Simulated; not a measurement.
# Zn4Gd4S8, r2SCAN: a self-consistent calculation at fixed positions

Program: an electronic-structure code (development build), plane waves with its own PAW datasets. The cell is a known structure type with other elements put in, at an estimated volume. It was generated, and needn't be a real material.

## Input

Lengths are in Å, energies in eV and positions fractional. Keys for the starting density, mixing and convergence are left out.

```yaml
crystal:
  lattice:
    - [6.385982, 0.0, 0.0]
    - [0.0, 7.001095, 0.0]
    - [-0.964316, 0.0, 6.627181]
  atoms:
    - { symbol: Zn, position: [0.40991, 0.15557, 0.4384] }
    - { symbol: Zn, position: [0.59009, 0.65557, 0.0616] }
    - { symbol: Zn, position: [0.59009, 0.84443, 0.5616] }
    - { symbol: Zn, position: [0.40991, 0.34443, 0.9384] }
    - { symbol: Gd, position: [0.80621, 0.05042, 0.19696] }
    - { symbol: Gd, position: [0.19379, 0.55042, 0.30304] }
    - { symbol: Gd, position: [0.19379, 0.94958, 0.80304] }
    - { symbol: Gd, position: [0.80621, 0.44958, 0.69696] }
    - { symbol: S, position: [0.4096, 0.6154, 0.7161] }
    - { symbol: S, position: [0.5904, 0.1154, 0.7839] }
    - { symbol: S, position: [0.5904, 0.3846, 0.2839] }
    - { symbol: S, position: [0.4096, 0.8846, 0.2161] }
    - { symbol: S, position: [0.0748, 0.2283, 0.4999] }
    - { symbol: S, position: [0.9252, 0.7283, 0.0001] }
    - { symbol: S, position: [0.9252, 0.7717, 0.5001] }
    - { symbol: S, position: [0.0748, 0.2717, 0.9999] }
kpoints:
  mp_grid: { grid: [3, 3, 3], shift: [0.5, 0.5, 0.0] }
magnetization:
  spin_polarized: false
scf:
  occupations: { method: fermi_dirac }
  lower_state_search: standard
hamiltonian:
  pseudopotentials: { kind: paw }
  xc: r2scan
total_charge: -2
basis:
  ecutwfc: 500
```

## Result

- Free energy: -57900.7223 eV per cell, -3618.7951 eV per atom (its zero depends on the PAW datasets)
- Energy extrapolated to zero smearing: -57900.5595 eV per cell
- Valence electrons: 170
- k-points at the start of the run: 10
- Spin: not polarised

Electrons near each atom are the smooth valence density's integral over a sphere (radii in Å: Zn 1.40, Gd 1.40, S 1.32). The spheres may overlap, only waves up to 11 Å⁻¹ are summed, and the values aren't ionic charges.

| Atom | Electrons |
|---|---|
| Zn 1 | 11.68 |
| Zn 2 | 11.68 |
| Zn 3 | 11.68 |
| Zn 4 | 11.68 |
| Gd 5 | 16.04 |
| Gd 6 | 16.04 |
| Gd 7 | 16.04 |
| Gd 8 | 16.04 |
| S 9 | 5.61 |
| S 10 | 5.61 |
| S 11 | 5.61 |
| S 12 | 5.61 |
| S 13 | 5.60 |
| S 14 | 5.60 |
| S 15 | 5.60 |
| S 16 | 5.60 |

Long-wave Fourier components of the smooth valence density, as its integral over the cell times exp(-iG·r), in electrons:

| h k l | d, Å | Re | Im |
|---|---|---|---|
| 1 0 0 | 6.319 | -14.1 | 0.00 |
| 0 1 1 | 4.813 | -3.21 | 0.00 |
| 0 1 -1 | 4.813 | -3.21 | 0.00 |
| 1 1 0 | 4.691 | -3.27 | 0.00 |
| 1 -1 0 | 4.691 | 3.27 | 0.00 |
| 1 1 -1 | 4.038 | -15.0 | 0.00 |
| 1 -1 -1 | 4.038 | -15.0 | 0.00 |
| 1 1 1 | 3.649 | 49.6 | 0.00 |
| 1 -1 1 | 3.649 | 49.6 | 0.00 |
| 0 2 0 | 3.501 | 13.4 | 0.00 |
| 0 0 2 | 3.314 | -9.39 | 0.00 |
| 2 0 0 | 3.160 | -7.00 | 0.00 |
| 1 0 -2 | 3.126 | -49.4 | 0.00 |
| 0 2 1 | 3.095 | -25.4 | 0.00 |

This state isn't known to be the ground state.
